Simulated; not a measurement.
# La3Br3Ge, a composed functional: a self-consistent calculation at fixed positions

Program: an electronic-structure code (development build), plane waves with its own PAW datasets. The cell is a known structure type with other elements put in, at an estimated volume. It was generated, and needn't be a real material.

## Input

Lengths are in Å, energies in eV and positions fractional. Keys for the starting density, mixing and convergence are left out.

```yaml
crystal:
  lattice:
    - [6.035291, 0.0, 0.0]
    - [0.0, 6.035291, 0.0]
    - [0.0, 0.0, 6.035291]
  atoms:
    - { symbol: La, position: [0.5, 0.5, 0.0] }
    - { symbol: La, position: [0.0, 0.5, 0.5] }
    - { symbol: La, position: [0.5, 0.0, 0.5] }
    - { symbol: Br, position: [0.5, 0.0, 0.0] }
    - { symbol: Br, position: [0.0, 0.5, 0.0] }
    - { symbol: Br, position: [0.0, 0.0, 0.5] }
    - { symbol: Ge, position: [0.5, 0.5, 0.5] }
kpoints:
  mp_grid: { grid: [3, 3, 3], shift: [0.0, 0.0, 0.0] }
magnetization:
  spin_polarized: false
scf:
  occupations: { method: gaussian, width: 0.1748 }
  lower_state_search: "off"
hamiltonian:
  pseudopotentials: { kind: paw }
  xc: { exchange: pbe, correlation: vwn5 }
basis:
  ecutwfc: 420
```

## Result

- Free energy: -31758.0236 eV per cell, -4536.8605 eV per atom (its zero depends on the PAW datasets)
- Energy extrapolated to zero smearing: -31757.9886 eV per cell
- Valence electrons: 68
- k-points at the start of the run: 4
- Spin: not polarised

Electrons near each atom are the smooth valence density's integral over a sphere (radii in Å: La 1.40, Br 1.40, Ge 1.40). The spheres may overlap, only waves up to 11 Å⁻¹ are summed, and the values aren't ionic charges.

| Atom | Electrons |
|---|---|
| La 1 | 8.28 |
| La 2 | 8.28 |
| La 3 | 8.28 |
| Br 4 | 6.23 |
| Br 5 | 6.23 |
| Br 6 | 6.23 |
| Ge 7 | 13.14 |

Long-wave Fourier components of the smooth valence density, as the integral over the cell of the density times exp(-iG·r), in electrons:

| h k l | d, Å | Re | Im |
|---|---|---|---|
| 0 0 1 | 6.035 | -15.5 | 0.00 |
| 0 1 0 | 6.035 | -15.5 | 0.00 |
| 1 0 0 | 6.035 | -15.5 | 0.00 |
| 0 1 1 | 4.268 | 0.83 | 0.00 |
| 0 1 -1 | 4.268 | 0.83 | 0.00 |
| 1 0 1 | 4.268 | 0.83 | 0.00 |
| 1 0 -1 | 4.268 | 0.83 | 0.00 |
| 1 1 0 | 4.268 | 0.83 | 0.00 |
| 1 -1 0 | 4.268 | 0.83 | 0.00 |
| 1 1 1 | 3.485 | -6.42 | 0.00 |
| 1 1 -1 | 3.485 | -6.42 | 0.00 |
| 1 -1 1 | 3.485 | -6.42 | 0.00 |
| 1 -1 -1 | 3.485 | -6.42 | 0.00 |
| 0 0 2 | 3.018 | 30.8 | 0.00 |

This state isn't known to be the ground state.
